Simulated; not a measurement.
# Ba3In2Cl2O5, PBE: a self-consistent calculation at fixed positions

Program: an electronic-structure code (development build), plane waves with its own PAW datasets. The cell is strained, with displaced atoms. It was generated, and needn't be a real material.

## Input

Lengths are in Å, energies in eV and positions fractional. Keys for the starting density, mixing and convergence are left out.

```yaml
crystal:
  lattice:
    - [0.006264, 4.220114, 0.003184]
    - [4.233144, 0.006264, -0.00538]
    - [2.135534, 2.10382, -12.437389]
  atoms:
    - { symbol: Ba, position: [0.490429, 0.488576, 0.000106] }
    - { symbol: Ba, position: [0.35506, 0.337799, 0.318195] }
    - { symbol: Ba, position: [0.676147, 0.663079, 0.678891] }
    - { symbol: In, position: [0.061087, 0.077396, 0.828197] }
    - { symbol: In, position: [0.918938, 0.880536, 0.168561] }
    - { symbol: Cl, position: [0.208996, 0.220473, 0.592912] }
    - { symbol: Cl, position: [0.830543, 0.792002, 0.414404] }
    - { symbol: O, position: [0.564989, 0.083111, 0.819205] }
    - { symbol: O, position: [0.079925, 0.604848, 0.811803] }
    - { symbol: O, position: [0.385537, 0.91217, 0.194078] }
    - { symbol: O, position: [0.896361, 0.398401, 0.190437] }
    - { symbol: O, position: [0.006227, 0.003946, 0.000539] }
kpoints:
  mp_grid: { grid: [4, 4, 2], shift: [0.5, 0.0, 0.5] }
magnetization:
  spin_polarized: false
scf:
  occupations: { method: fermi_dirac }
  lower_state_search: "off"
hamiltonian:
  pseudopotentials: { kind: paw }
  xc: pbe
basis:
  ecutwfc: 420
```

## Result

- Free energy: -34054.0022 eV per cell, -2837.8335 eV per atom (its zero depends on the PAW datasets)
- Energy extrapolated to zero smearing: -34054.0022 eV per cell
- Valence electrons: 100
- k-points at the start of the run: 16
- Spin: not polarised

Electrons near each atom are the smooth valence density's integral over a sphere (radii in Å: Ba 1.40, In 1.40, Cl 1.28, O 0.95). The spheres may overlap, only waves up to 11 Å⁻¹ are summed, and the values aren't ionic charges.

| Atom | Electrons |
|---|---|
| Ba 1 | 7.33 |
| Ba 2 | 7.44 |
| Ba 3 | 7.42 |
| In 4 | 11.74 |
| In 5 | 11.78 |
| Cl 6 | 6.25 |
| Cl 7 | 6.25 |
| O 8 | 5.67 |
| O 9 | 5.68 |
| O 10 | 5.68 |
| O 11 | 5.69 |
| O 12 | 5.65 |

Long-wave Fourier components of the smooth valence density, as its integral over the cell times exp(-iG·r), in electrons:

| h k l | d, Å | Re | Im |
|---|---|---|---|
| 0 0 1 | 12.436 | 16.9 | 0.05 |
| 0 0 2 | 6.218 | -19.5 | 0.13 |
| 0 1 1 | 4.175 | 13.2 | 1.53 |
| 0 1 0 | 4.171 | 12.2 | 1.65 |
| 1 0 0 | 4.162 | 14.6 | -0.10 |
| 1 0 1 | 4.160 | 10.9 | 0.42 |
| 0 0 3 | 4.145 | -15.7 | 0.98 |
| 0 1 2 | 3.774 | 2.86 | 0.53 |
| 0 1 -1 | 3.766 | 2.76 | -0.83 |
| 1 0 -1 | 3.763 | 3.26 | -0.53 |
| 1 0 2 | 3.759 | 1.65 | -0.38 |
| 0 1 3 | 3.228 | -7.04 | -2.82 |
| 1 0 -2 | 3.220 | -7.47 | 0.11 |
| 0 1 -2 | 3.220 | -8.29 | -2.76 |

This state isn't known to be the ground state.
